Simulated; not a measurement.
# Cl2Y2, PBE: a self-consistent calculation at fixed positions

Program: an electronic-structure code (development build), plane waves with its own PAW datasets. The cell matches entry 4344519 of the Crystallography Open Database, at 0.978 times its volume per atom.

## Input

Lengths are in Å, energies in eV and positions fractional. Keys for the starting density, mixing and convergence are left out.

```yaml
crystal:
  lattice:
    - [3.72479, 0.0, 0.0]
    - [-1.862395, 3.225766, 0.0]
    - [0.0, -2.150507, 9.107734]
  atoms:
    - { symbol: Cl, position: [0.3883, 0.7766, 0.1649] }
    - { symbol: Cl, position: [0.6117, 0.2234, 0.8351] }
    - { symbol: "Y", position: [0.21683, 0.43366, 0.65049] }
    - { symbol: "Y", position: [0.78317, 0.56634, 0.34951] }
kpoints:
  mp_grid: { grid: [6, 6, 2], shift: [0.0, 0.0, 0.0] }
magnetization:
  spin_polarized: false
scf:
  occupations: { method: fermi_dirac }
  lower_state_search: "off"
hamiltonian:
  pseudopotentials: { kind: paw }
  xc: pbe
basis:
  ecutwfc: 420
```

## Result

- Free energy: -9862.2617 eV per cell, -2465.5654 eV per atom (its zero depends on the PAW datasets)
- Energy extrapolated to zero smearing: -9862.1665 eV per cell
- Valence electrons: 36
- k-points at the start of the run: 26
- Spin: not polarised

Electrons near each atom are the smooth valence density's integral over a sphere (radii in Å: Cl 1.28, Y 1.40). The spheres may overlap, only waves up to 11 Å⁻¹ are summed, and the values aren't ionic charges.

| Atom | Electrons |
|---|---|
| Cl 1 | 6.27 |
| Cl 2 | 6.27 |
| Y 3 | 8.86 |
| Y 4 | 8.86 |

Long-wave Fourier components of the smooth valence density, as its integral over the cell times exp(-iG·r), in electrons:

| h k l | d, Å | Re | Im |
|---|---|---|---|
| 0 0 1 | 9.108 | -5.04 | 0.00 |
| 0 0 2 | 4.554 | -9.47 | 0.00 |
| 1 0 0 | 3.204 | -3.54 | 0.00 |
| 1 -1 0 | 3.204 | -3.54 | 0.00 |
| 0 1 -1 | 3.204 | -3.54 | 0.00 |
| 0 1 0 | 3.139 | -8.73 | 0.00 |
| 1 0 -1 | 3.139 | -8.73 | 0.00 |
| 1 -1 1 | 3.139 | -8.73 | 0.00 |
| 0 0 3 | 3.036 | 2.92 | 0.00 |
| 0 1 -2 | 2.917 | 0.41 | 0.00 |
| 1 0 1 | 2.917 | 0.41 | 0.00 |
| 1 -1 -1 | 2.917 | 0.41 | 0.00 |
| 0 1 1 | 2.778 | 14.0 | 0.00 |
| 1 0 -2 | 2.778 | 14.0 | 0.00 |

This state isn't known to be the ground state.
